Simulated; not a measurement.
# SmC, a composed functional: a self-consistent calculation at fixed positions

Program: an electronic-structure code (development build), plane waves with its own PAW datasets. The cell is a known structure type with other elements put in, at an estimated volume. It was generated, and needn't be a real material.

## Input

Lengths are in Å, energies in eV and positions fractional. Keys for the starting density, mixing and convergence are left out.

```yaml
crystal:
  lattice:
    - [0.0, 2.39650584, 2.39650584]
    - [2.39650584, 0.0, 2.39650584]
    - [2.39650584, 2.39650584, 0.0]
  atoms:
    - { symbol: Sm, position: [0.0, 0.0, 0.0] }
    - { symbol: C, position: [0.5, 0.5, 0.5] }
kpoints:
  mp_grid: { grid: [6, 6, 6], shift: [0.0, 0.0, 0.0] }
magnetization:
  spin_polarized: false
scf:
  occupations: { method: fermi_dirac }
  lower_state_search: "off"
hamiltonian:
  pseudopotentials: { kind: paw }
  xc: { exchange: { b88: 0.7, rpbe: 0.3 }, correlation: lyp }
basis:
  ecutwfc: 420
```

## Result

- Free energy: -8506.8972 eV per cell, -4253.4486 eV per atom (its zero depends on the PAW datasets)
- Energy extrapolated to zero smearing: -8506.6068 eV per cell
- Valence electrons: 20
- k-points at the start of the run: 16
- Spin: not polarised

Electrons near each atom are the smooth valence density's integral over a sphere (radii in Å: Sm 1.40, C 1.06). The spheres may overlap, only waves up to 11 Å⁻¹ are summed, and the values aren't ionic charges.

| Atom | Electrons |
|---|---|
| Sm 1 | 14.13 |
| C 2 | 3.83 |

Long-wave Fourier components of the smooth valence density, as its integral over the cell times exp(-iG·r), in electrons:

| h k l | d, Å | Re | Im |
|---|---|---|---|
| 0 0 1 | 2.767 | 5.70 | 0.00 |
| 0 1 0 | 2.767 | 5.70 | 0.00 |
| 1 0 0 | 2.767 | 5.70 | 0.00 |
| 1 1 1 | 2.767 | 5.70 | 0.00 |
| 0 1 1 | 2.397 | 8.48 | 0.00 |
| 1 0 1 | 2.397 | 8.48 | 0.00 |
| 1 1 0 | 2.397 | 8.48 | 0.00 |
| 0 1 -1 | 1.695 | 4.22 | 0.00 |
| 1 0 -1 | 1.695 | 4.22 | 0.00 |
| 1 1 2 | 1.695 | 4.22 | 0.00 |
| 1 2 1 | 1.695 | 4.22 | 0.00 |
| 1 -1 0 | 1.695 | 4.22 | 0.00 |
| 2 1 1 | 1.695 | 4.22 | 0.00 |
| 0 1 2 | 1.445 | 1.87 | 0.00 |

This state isn't known to be the ground state.
